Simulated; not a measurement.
# K2Sn2Bi2, PBE: a self-consistent calculation at fixed positions

Program: an electronic-structure code (development build), plane waves with its own PAW datasets. The cell is a known structure type with other elements put in, then strained and with its atoms displaced. It was generated, and needn't be a real material.

## Input

Lengths are in Å, energies in eV and positions fractional. Keys for the starting density, mixing and convergence are left out.

```yaml
crystal:
  lattice:
    - [2.115634, 3.749606, -0.100605]
    - [-2.174233, 3.783439, -0.108834]
    - [0.024861, -0.365289, 12.875861]
  atoms:
    - { symbol: K, position: [0.287528, 0.388907, 0.688287] }
    - { symbol: K, position: [0.67096, 0.671067, 0.194119] }
    - { symbol: Sn, position: [0.969848, 0.977825, 0.990144] }
    - { symbol: Sn, position: [0.976148, 0.077958, 0.508475] }
    - { symbol: Bi, position: [0.265692, 0.348372, 0.388281] }
    - { symbol: Bi, position: [0.662002, 0.706845, 0.89501] }
kpoints:
  mp_grid: { grid: [5, 5, 2], shift: [0.0, 0.0, 0.5] }
magnetization:
  spin_polarized: false
scf:
  occupations: { method: cold, width: 0.0405 }
  lower_state_search: "off"
hamiltonian:
  pseudopotentials: { kind: paw }
  xc: pbe
basis:
  ecutwfc: 420
```

## Result

- Free energy: -39916.6699 eV per cell, -6652.7783 eV per atom (its zero depends on the PAW datasets)
- Energy extrapolated to zero smearing: -39916.6696 eV per cell
- Valence electrons: 76
- k-points at the start of the run: 25
- Spin: not polarised

Electrons near each atom are the smooth valence density's integral over a sphere (radii in Å: K 1.40, Sn 1.40, Bi 1.40). The spheres may overlap, only waves up to 11 Å⁻¹ are summed, and the values aren't ionic charges.

| Atom | Electrons |
|---|---|
| K 1 | 7.86 |
| K 2 | 7.85 |
| Sn 3 | 12.45 |
| Sn 4 | 12.29 |
| Bi 5 | 12.98 |
| Bi 6 | 13.12 |

Long-wave Fourier components of the smooth valence density, as its integral over the cell times exp(-iG·r), in electrons:

| h k l | d, Å | Re | Im |
|---|---|---|---|
| 0 0 1 | 12.861 | 0.09 | 0.97 |
| 0 0 2 | 6.430 | 18.3 | 15.0 |
| 0 0 3 | 4.287 | 1.46 | 4.74 |
| 1 1 0 | 3.762 | -1.57 | -0.58 |
| 0 1 0 | 3.752 | 2.45 | -0.36 |
| 1 0 0 | 3.702 | 8.72 | 1.31 |
| 1 1 -1 | 3.666 | 1.39 | -10.2 |
| 0 1 -1 | 3.631 | 6.12 | 20.6 |
| 1 0 -1 | 3.581 | -2.52 | 17.8 |
| 0 1 1 | 3.572 | 1.81 | 23.2 |
| 1 1 1 | 3.557 | -0.80 | -5.45 |
| 1 0 1 | 3.534 | -4.76 | 17.5 |
| 1 1 -2 | 3.329 | 17.8 | 7.94 |
| 0 1 -2 | 3.285 | 21.0 | -0.65 |

This state isn't known to be the ground state.
